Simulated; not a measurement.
# Sc, r2SCAN: a self-consistent calculation at fixed positions

Program: an electronic-structure code (development build), plane waves with its own PAW datasets. The cell is a known structure type with other elements put in, then strained and with its atoms displaced. It was generated, and needn't be a real material.

## Input

Lengths are in Å, energies in eV and positions fractional. Keys for the starting density, mixing and convergence are left out.

```yaml
crystal:
  lattice:
    - [-0.013803, 2.646537, 2.592148]
    - [2.608869, -0.032784, 2.611129]
    - [2.572478, 2.629127, 0.003607]
  atoms:
    - { symbol: Sc, position: [0.011242, 0.020284, 0.99555] }
kpoints:
  mp_grid: { grid: [6, 6, 6], shift: [0.5, 0.0, 0.0] }
magnetization:
  spin_polarized: false
scf:
  occupations: { method: fermi_dirac, width: 0.0692 }
  lower_state_search: "off"
hamiltonian:
  pseudopotentials: { kind: paw }
  xc: r2scan
basis:
  ecutwfc: 500
```

## Result

- Free energy: -2140.0672 eV per cell, -2140.0672 eV per atom (its zero depends on the PAW datasets)
- Energy extrapolated to zero smearing: -2140.0472 eV per cell
- Valence electrons: 11
- k-points at the start of the run: 108
- Spin: not polarised

Electrons near each atom are the smooth valence density's integral over a sphere (radii in Å: Sc 1.40). The spheres may overlap, only waves up to 11 Å⁻¹ are summed, and the values aren't ionic charges.

| Atom | Electrons |
|---|---|
| Sc 1 | 9.15 |

Long-wave Fourier components of the smooth valence density, as its integral over the cell times exp(-iG·r), in electrons:

| h k l | d, Å | Re | Im |
|---|---|---|---|
| 0 1 0 | 3.055 | 6.18 | -0.79 |
| 1 0 0 | 3.026 | 6.17 | -0.44 |
| 1 1 1 | 3.005 | 6.06 | -1.04 |
| 0 0 1 | 2.999 | 6.13 | 0.17 |
| 1 0 1 | 2.654 | 5.58 | -0.24 |
| 1 1 0 | 2.600 | 5.39 | -1.08 |
| 0 1 1 | 2.597 | 5.46 | -0.55 |
| 1 -1 0 | 1.874 | 3.78 | 0.21 |
| 0 1 -1 | 1.863 | 3.70 | -0.58 |
| 2 1 1 | 1.852 | 3.61 | -0.89 |
| 1 2 1 | 1.845 | 3.53 | -1.08 |
| 1 1 2 | 1.839 | 3.63 | -0.52 |
| 1 0 -1 | 1.829 | 3.62 | -0.36 |
| 1 -1 1 | 1.606 | 2.82 | 0.24 |

This state isn't known to be the ground state.
